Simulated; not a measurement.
# FeCO4, RPBE with spin-orbit coupling: a self-consistent calculation at fixed positions

Program: an electronic-structure code (development build), plane waves with its own PAW datasets. The cell is a known structure type with other elements put in, at an estimated volume. It was generated, and needn't be a real material.

## Input

Lengths are in Å, energies in eV and positions fractional. Keys for the starting density, mixing and convergence are left out.

```yaml
crystal:
  lattice:
    - [-2.24815682, 2.24815682, 3.05934715]
    - [2.24815682, -2.24815682, 3.05934715]
    - [2.24815682, 2.24815682, -3.05934715]
  atoms:
    - { symbol: Fe, position: [0.0, 0.0, 0.0], spin: 4, spin_axis: [-0.50953, 0.50953, 0.69337] }
    - { symbol: C, position: [0.25, 0.75, 0.5] }
    - { symbol: O, position: [0.368, 0.3899, 0.4979] }
    - { symbol: O, position: [0.6101, 0.108, 0.9781] }
    - { symbol: O, position: [0.892, 0.8701, 0.5021] }
    - { symbol: O, position: [0.1299, 0.632, 0.0219] }
kpoints:
  mp_grid: { grid: [5, 5, 6], shift: [0.0, 0.0, 0.0] }
magnetization:
  noncollinear: true
  spin_orbit: true
scf:
  occupations: { method: fermi_dirac }
hamiltonian:
  pseudopotentials: { kind: paw_fr }
  xc: rpbe
basis:
  ecutwfc: 420
```

## Result

- Free energy: -7005.6433 eV per cell, -1167.6072 eV per atom (its zero depends on the PAW datasets)
- Energy extrapolated to zero smearing: -7005.5897 eV per cell
- Valence electrons: 44
- k-points at the start of the run: 150
- Spin: spinor wavefunctions
- Total spin moment of the cell: about (0.0, 0.0, 3.4) μB

Electrons near each atom are the smooth valence density's integral over a sphere (radii in Å: Fe 1.40, C 1.06, O 0.95). The spheres may overlap, only waves up to 11 Å⁻¹ are summed, and the values aren't ionic charges. The spin moments are the program's own, under a smooth weight round each atom that overlaps its neighbours', so an atom can show some of a neighbour's spin and they needn't add up to the total.

| Atom | Electrons | Spin moment (x, y, z), μB |
|---|---|---|
| Fe 1 | 17.27 | -0.03, 0.03, 2.58 |
| C 2 | 3.55 | 0.00, 0.00, 0.12 |
| O 3 | 5.58 | 0.00, 0.01, 0.35 |
| O 4 | 5.58 | -0.01, 0.01, 0.35 |
| O 5 | 5.58 | -0.01, 0.00, 0.35 |
| O 6 | 5.58 | 0.00, 0.00, 0.35 |

Long-wave Fourier components of the smooth valence density, as its integral over the cell times exp(-iG·r), in electrons:

| h k l | d, Å | Re | Im |
|---|---|---|---|
| 0 1 0 | 3.623 | 12.3 | 3.33 |
| 0 1 -1 | 3.623 | 12.3 | -3.33 |
| 1 0 0 | 3.623 | 12.3 | -3.33 |
| 1 0 -1 | 3.623 | 12.3 | 3.33 |
| 0 0 1 | 3.179 | 9.43 | 0.00 |
| 1 -1 0 | 3.179 | 9.43 | 0.00 |
| 1 1 -1 | 3.059 | 8.20 | 0.00 |
| 1 -1 1 | 2.248 | -3.02 | 0.00 |
| 1 -1 -1 | 2.248 | -3.02 | 0.00 |
| 0 2 -1 | 2.204 | 10.4 | -13.3 |
| 1 1 0 | 2.204 | 10.4 | 13.3 |
| 1 1 -2 | 2.204 | 10.4 | 13.3 |
| 2 0 -1 | 2.204 | 10.4 | -13.3 |
| 0 1 1 | 1.910 | 9.06 | -0.19 |

This state isn't known to be the ground state.
